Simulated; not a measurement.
# Ni6Se4Pb4, RPBE: a self-consistent calculation at fixed positions

Program: an electronic-structure code (development build), plane waves with its own PAW datasets. The cell is strained, with displaced atoms. It was generated, and needn't be a real material.

## Input

Lengths are in Å, energies in eV and positions fractional. Keys for the starting density, mixing and convergence are left out.

```yaml
crystal:
  lattice:
    - [8.605794, 4.896277, 0.061939]
    - [-2.85249, 4.868376, 0.020948]
    - [0.009323, -3.219694, 4.795732]
  atoms:
    - { symbol: Ni, position: [0.994342, 0.97955, 0.492577] }
    - { symbol: Ni, position: [0.494234, 0.505343, 0.504955] }
    - { symbol: Ni, position: [0.256282, 0.243862, 0.489448] }
    - { symbol: Ni, position: [0.743396, 0.75473, 0.493217] }
    - { symbol: Ni, position: [0.998703, 0.50361, 0.494159] }
    - { symbol: Ni, position: [0.500801, 0.987887, 0.495228] }
    - { symbol: Se, position: [0.144231, 0.431008, 0.842527] }
    - { symbol: Se, position: [0.641238, 0.927546, 0.841957] }
    - { symbol: Se, position: [0.36028, 0.084869, 0.158581] }
    - { symbol: Se, position: [0.85999, 0.588905, 0.162852] }
    - { symbol: Pb, position: [0.256455, 0.7418, 0.500339] }
    - { symbol: Pb, position: [0.747285, 0.251657, 0.488559] }
    - { symbol: Pb, position: [0.995613, 0.002539, 0.996144] }
    - { symbol: Pb, position: [0.495862, 0.510984, 0.006482] }
kpoints:
  mp_grid: { grid: [2, 4, 4], shift: [0.5, 0.5, 0.0] }
magnetization:
  spin_polarized: false
scf:
  occupations: { method: fermi_dirac }
  lower_state_search: "off"
hamiltonian:
  pseudopotentials: { kind: paw }
  xc: rpbe
basis:
  ecutwfc: 420
```

## Result

- Free energy: -104658.4506 eV per cell, -7475.6036 eV per atom (its zero depends on the PAW datasets)
- Energy extrapolated to zero smearing: -104658.3231 eV per cell
- Valence electrons: 228
- k-points at the start of the run: 16
- Spin: not polarised

Electrons near each atom are the smooth valence density's integral over a sphere (radii in Å: Ni 1.38, Se 1.40, Pb 1.40). The spheres may overlap, only waves up to 11 Å⁻¹ are summed, and the values aren't ionic charges.

| Atom | Electrons |
|---|---|
| Ni 1 | 17.72 |
| Ni 2 | 17.73 |
| Ni 3 | 17.74 |
| Ni 4 | 17.74 |
| Ni 5 | 17.69 |
| Ni 6 | 17.72 |
| Se 7 | 15.11 |
| Se 8 | 15.22 |
| Se 9 | 15.25 |
| Se 10 | 15.31 |
| Pb 11 | 11.98 |
| Pb 12 | 11.96 |
| Pb 13 | 11.91 |
| Pb 14 | 11.93 |

Long-wave Fourier components of the smooth valence density, as its integral over the cell times exp(-iG·r), in electrons:

| h k l | d, Å | Re | Im |
|---|---|---|---|
| 1 0 0 | 9.402 | -2.40 | 0.08 |
| 1 0 -1 | 4.964 | 0.92 | 0.34 |
| 0 1 0 | 4.884 | 0.34 | 5.31 |
| 0 1 -1 | 4.852 | 0.89 | -2.96 |
| 0 0 1 | 4.816 | -66.7 | -4.24 |
| 2 0 0 | 4.701 | 20.9 | 4.12 |
| 1 -1 0 | 4.665 | 21.6 | 2.03 |
| 1 1 -1 | 4.601 | 22.3 | -3.25 |
| 1 -1 1 | 4.071 | -39.5 | -1.51 |
| 1 1 0 | 4.065 | -39.3 | 4.20 |
| 2 0 -1 | 4.059 | -39.9 | -2.17 |
| 1 0 1 | 3.827 | 2.12 | -1.36 |
| 2 -1 0 | 3.712 | -1.37 | -4.69 |
| 2 1 -1 | 3.661 | -1.26 | -2.82 |

This state isn't known to be the ground state.
